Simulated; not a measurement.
# F8Si4Cl4, r2SCAN: a self-consistent calculation at fixed positions

Program: an electronic-structure code (development build), plane waves with its own PAW datasets. The cell is a known structure type with other elements put in, at an estimated volume. It was generated, and needn't be a real material.

## Input

Lengths are in Å, energies in eV and positions fractional. Keys for the starting density, mixing and convergence are left out.

```yaml
crystal:
  lattice:
    - [5.742896, 0.0, 0.0]
    - [0.0, 7.048618, 0.0]
    - [0.0, 0.0, 5.430439]
  atoms:
    - { symbol: F, position: [0.04855, 0.09562, 0.3472] }
    - { symbol: F, position: [0.95145, 0.90438, 0.8472] }
    - { symbol: F, position: [0.45145, 0.59562, 0.8472] }
    - { symbol: F, position: [0.54855, 0.40438, 0.3472] }
    - { symbol: F, position: [0.10859, 0.65527, 0.4102] }
    - { symbol: F, position: [0.89141, 0.34473, 0.9102] }
    - { symbol: F, position: [0.39141, 0.15527, 0.9102] }
    - { symbol: F, position: [0.60859, 0.84473, 0.4102] }
    - { symbol: Si, position: [0.0693, 0.1249, 0.0] }
    - { symbol: Si, position: [0.9307, 0.8751, 0.5] }
    - { symbol: Si, position: [0.4307, 0.6249, 0.5] }
    - { symbol: Si, position: [0.5693, 0.3751, 0.0] }
    - { symbol: Cl, position: [0.08448, 0.62255, 0.9866] }
    - { symbol: Cl, position: [0.91552, 0.37745, 0.4866] }
    - { symbol: Cl, position: [0.41552, 0.12255, 0.4866] }
    - { symbol: Cl, position: [0.58448, 0.87745, 0.9866] }
kpoints:
  mp_grid: { grid: [3, 3, 4], shift: [0.0, 0.0, 0.0] }
magnetization:
  spin_polarized: false
scf:
  occupations: { method: fermi_dirac }
  lower_state_search: "off"
hamiltonian:
  pseudopotentials: { kind: paw }
  xc: r2scan
basis:
  ecutwfc: 500
```

## Result

- Free energy: -13351.2339 eV per cell, -834.4521 eV per atom (its zero depends on the PAW datasets)
- Energy extrapolated to zero smearing: -13351.1143 eV per cell
- Valence electrons: 100
- k-points at the start of the run: 12
- Spin: not polarised

Electrons near each atom are the smooth valence density's integral over a sphere (radii in Å: F 0.96, Si 1.40, Cl 1.28). The spheres may overlap, only waves up to 11 Å⁻¹ are summed, and the values aren't ionic charges.

| Atom | Electrons |
|---|---|
| F 1 | 6.77 |
| F 2 | 6.77 |
| F 3 | 6.77 |
| F 4 | 6.77 |
| F 5 | 6.74 |
| F 6 | 6.74 |
| F 7 | 6.74 |
| F 8 | 6.74 |
| Si 9 | 3.58 |
| Si 10 | 3.58 |
| Si 11 | 3.58 |
| Si 12 | 3.58 |
| Cl 13 | 6.29 |
| Cl 14 | 6.29 |
| Cl 15 | 6.29 |
| Cl 16 | 6.29 |

Long-wave Fourier components of the smooth valence density, as its integral over the cell times exp(-iG·r), in electrons:

| h k l | d, Å | Re | Im |
|---|---|---|---|
| 1 1 0 | 4.452 | 0.40 | 0.00 |
| 1 -1 0 | 4.452 | 0.40 | 0.00 |
| 0 1 1 | 4.302 | -1.66 | -0.03 |
| 0 1 -1 | 4.302 | 1.66 | -0.03 |
| 0 2 0 | 3.524 | 0.28 | 0.00 |
| 1 1 1 | 3.443 | -0.85 | 1.11 |
| 1 1 -1 | 3.443 | 0.85 | 1.11 |
| 1 -1 1 | 3.443 | -0.85 | 1.11 |
| 1 -1 -1 | 3.443 | 0.85 | 1.11 |
| 1 2 0 | 3.004 | -27.3 | 0.00 |
| 1 -2 0 | 3.004 | 27.3 | 0.00 |
| 2 0 0 | 2.871 | 29.9 | 0.00 |
| 0 0 2 | 2.715 | 16.2 | 39.6 |
| 2 1 0 | 2.659 | 15.9 | 0.00 |

This state isn't known to be the ground state.
